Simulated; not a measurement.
# Rh3BTb, PBE: a self-consistent calculation at fixed positions

Program: an electronic-structure code (development build), plane waves with its own PAW datasets. The cell matches entry 1511315 of the Crystallography Open Database, at 0.997 times its volume per atom.

## Input

Lengths are in Å, energies in eV and positions fractional. Keys for the starting density, mixing and convergence are left out.

```yaml
crystal:
  lattice:
    - [4.1703518, 0.0, 0.0]
    - [0.0, 4.1703518, 0.0]
    - [0.0, 0.0, 4.1703518]
  atoms:
    - { symbol: Rh, position: [0.0, 0.5, 0.5], spin: 1.0 }
    - { symbol: Rh, position: [0.5, 0.0, 0.5], spin: -1.0 }
    - { symbol: Rh, position: [0.5, 0.5, 0.0], spin: 1.0 }
    - { symbol: B, position: [0.5, 0.5, 0.5] }
    - { symbol: Tb, position: [0.0, 0.0, 0.0], spin: -6.0 }
kpoints:
  mp_grid: { grid: [4, 4, 4], shift: [0.0, 0.0, 0.0] }
magnetization:
  spin_polarized: true
scf:
  occupations: { method: fermi_dirac }
hamiltonian:
  pseudopotentials: { kind: paw }
  xc: pbe
basis:
  ecutwfc: 420
```

## Result

- Free energy: -29312.1569 eV per cell, -5862.4314 eV per atom (its zero depends on the PAW datasets)
- Energy extrapolated to zero smearing: -29312.0367 eV per cell
- Valence electrons: 73
- k-points at the start of the run: 18
- Spin: collinear
- Total spin moment of the cell: about -6.3 μB

Electrons near each atom are the smooth valence density's integral over a sphere (radii in Å: Rh 1.40, B 1.15, Tb 1.40). The spheres may overlap, only waves up to 11 Å⁻¹ are summed, and the values aren't ionic charges. The spin moments are the program's own, from other spheres that don't overlap.

| Atom | Electrons | Spin moment, μB |
|---|---|---|
| Rh 1 | 16.51 | -0.06 |
| Rh 2 | 16.51 | -0.06 |
| Rh 3 | 16.51 | -0.06 |
| B 4 | 3.47 | 0.00 |
| Tb 5 | 16.87 | -6.00 |

Long-wave Fourier components of the smooth valence density, as its integral over the cell times exp(-iG·r), in electrons:

| h k l | d, Å | Re | Im |
|---|---|---|---|
| 0 0 1 | 4.170 | -1.02 | 0.00 |
| 0 1 0 | 4.170 | -1.02 | 0.00 |
| 1 0 0 | 4.170 | -1.02 | 0.00 |
| 0 1 1 | 2.949 | 2.07 | 0.00 |
| 0 1 -1 | 2.949 | 2.07 | 0.00 |
| 1 0 1 | 2.949 | 2.07 | 0.00 |
| 1 0 -1 | 2.949 | 2.07 | 0.00 |
| 1 1 0 | 2.949 | 2.07 | 0.00 |
| 1 -1 0 | 2.949 | 2.07 | 0.00 |
| 1 1 1 | 2.408 | 34.2 | 0.00 |
| 1 1 -1 | 2.408 | 34.2 | 0.00 |
| 1 -1 1 | 2.408 | 34.2 | 0.00 |
| 1 -1 -1 | 2.408 | 34.2 | 0.00 |
| 0 0 2 | 2.085 | 29.8 | 0.00 |

This state isn't known to be the ground state. An open f shell has many self-consistent states, and a run often ends in a higher one.
